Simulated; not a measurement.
# BIn3, r2SCAN: a self-consistent calculation at fixed positions

Program: an electronic-structure code (development build), plane waves with its own PAW datasets. The cell is a known structure type with other elements put in, at an estimated volume. It was generated, and needn't be a real material.

## Input

Lengths are in Å, energies in eV and positions fractional. Keys for the starting density, mixing and convergence are left out.

```yaml
crystal:
  lattice:
    - [4.508763, 0.0, 0.0]
    - [0.0, 4.508763, 0.0]
    - [0.0, 0.0, 4.508763]
  atoms:
    - { symbol: B, position: [0.0, 0.0, 0.0] }
    - { symbol: In, position: [0.0, 0.5, 0.5] }
    - { symbol: In, position: [0.5, 0.0, 0.5] }
    - { symbol: In, position: [0.5, 0.5, 0.0] }
kpoints:
  mp_grid: { grid: [4, 4, 4], shift: [0.5, 0.5, 0.5] }
magnetization:
  spin_polarized: false
scf:
  occupations: { method: gaussian, width: 0.0247 }
  lower_state_search: "off"
hamiltonian:
  pseudopotentials: { kind: paw }
  xc: r2scan
basis:
  ecutwfc: 500
```

## Result

- Free energy: -16988.2825 eV per cell, -4247.0706 eV per atom (its zero depends on the PAW datasets)
- Energy extrapolated to zero smearing: -16988.2801 eV per cell
- Valence electrons: 42
- k-points at the start of the run: 4
- Spin: not polarised

Electrons near each atom are the smooth valence density's integral over a sphere (radii in Å: B 1.15, In 1.40). The spheres may overlap, only waves up to 11 Å⁻¹ are summed, and the values aren't ionic charges.

| Atom | Electrons |
|---|---|
| B 1 | 2.03 |
| In 2 | 11.37 |
| In 3 | 11.37 |
| In 4 | 11.37 |

Long-wave Fourier components of the smooth valence density, as its integral over the cell times exp(-iG·r), in electrons:

| h k l | d, Å | Re | Im |
|---|---|---|---|
| 0 0 1 | 4.509 | -7.87 | 0.00 |
| 0 1 0 | 4.509 | -7.87 | 0.00 |
| 1 0 0 | 4.509 | -7.87 | 0.00 |
| 0 1 1 | 3.188 | -6.53 | 0.00 |
| 0 1 -1 | 3.188 | -6.53 | 0.00 |
| 1 0 1 | 3.188 | -6.53 | 0.00 |
| 1 0 -1 | 3.188 | -6.53 | 0.00 |
| 1 1 0 | 3.188 | -6.53 | 0.00 |
| 1 -1 0 | 3.188 | -6.53 | 0.00 |
| 1 1 1 | 2.603 | 20.6 | 0.00 |
| 1 1 -1 | 2.603 | 20.6 | 0.00 |
| 1 -1 1 | 2.603 | 20.6 | 0.00 |
| 1 -1 -1 | 2.603 | 20.6 | 0.00 |
| 0 0 2 | 2.254 | 17.2 | 0.00 |

This state isn't known to be the ground state.
